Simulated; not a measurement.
# O2, a composed functional: a self-consistent calculation at fixed positions

Program: an electronic-structure code (development build), plane waves with its own PAW datasets. The system is an isolated atom, molecule or cluster in a periodic box.

## Input

Lengths are in Å, energies in eV and positions fractional. Keys for the starting density, mixing and convergence are left out.

```yaml
crystal:
  lattice:
    - [11.913013, 0.0, 0.0]
    - [0.0, 11.624415, 0.0]
    - [0.0, 0.0, 11.789618]
  atoms:
    - { symbol: O, position: [0.29026, 0.958702, 0.580774] }
    - { symbol: O, position: [0.301634, 0.077208, 0.485631] }
kpoints:
  mp_grid: { grid: [1, 1, 1], shift: [0.0, 0.0, 0.0] }
magnetization:
  spin_polarized: false
scf:
  occupations: { method: fermi_dirac }
  lower_state_search: "off"
hamiltonian:
  pseudopotentials: { kind: paw }
  xc: { exchange: r2scan, correlation: pbe }
basis:
  ecutwfc: 500
```

## Result

- Free energy: -1125.9867 eV per cell, -562.9933 eV per atom (its zero depends on the PAW datasets)
- Energy extrapolated to zero smearing: -1125.8480 eV per cell
- Valence electrons: 12
- k-points at the start of the run: 1
- Spin: not polarised

Electrons near each atom are the smooth valence density's integral over a sphere (radii in Å: O 0.95). The spheres may overlap, only waves up to 11 Å⁻¹ are summed, and the values aren't ionic charges.

| Atom | Electrons |
|---|---|
| O 1 | 5.09 |
| O 2 | 5.09 |

Long-wave Fourier components of the smooth valence density, as its integral over the cell times exp(-iG·r), in electrons:

| h k l | d, Å | Re | Im |
|---|---|---|---|
| 1 0 0 | 11.913 | -3.33 | -11.2 |
| 0 0 1 | 11.790 | -10.9 | 2.32 |
| 0 1 0 | 11.624 | 10.8 | -1.23 |
| 1 0 1 | 8.380 | 5.26 | 9.69 |
| 1 0 -1 | 8.380 | 0.86 | 10.8 |
| 1 1 0 | 8.320 | -4.10 | -9.65 |
| 1 -1 0 | 8.320 | -1.89 | -10.6 |
| 0 1 1 | 8.277 | -10.8 | 3.59 |
| 0 1 -1 | 8.277 | -8.94 | -0.86 |
| 1 1 1 | 6.798 | 6.33 | 9.06 |
| 1 1 -1 | 6.798 | 1.63 | 8.35 |
| 1 -1 1 | 6.798 | 3.38 | 8.34 |
| 1 -1 -1 | 6.798 | -0.36 | 11.1 |
| 2 0 0 | 5.957 | -9.08 | 5.92 |

This state isn't known to be the ground state.
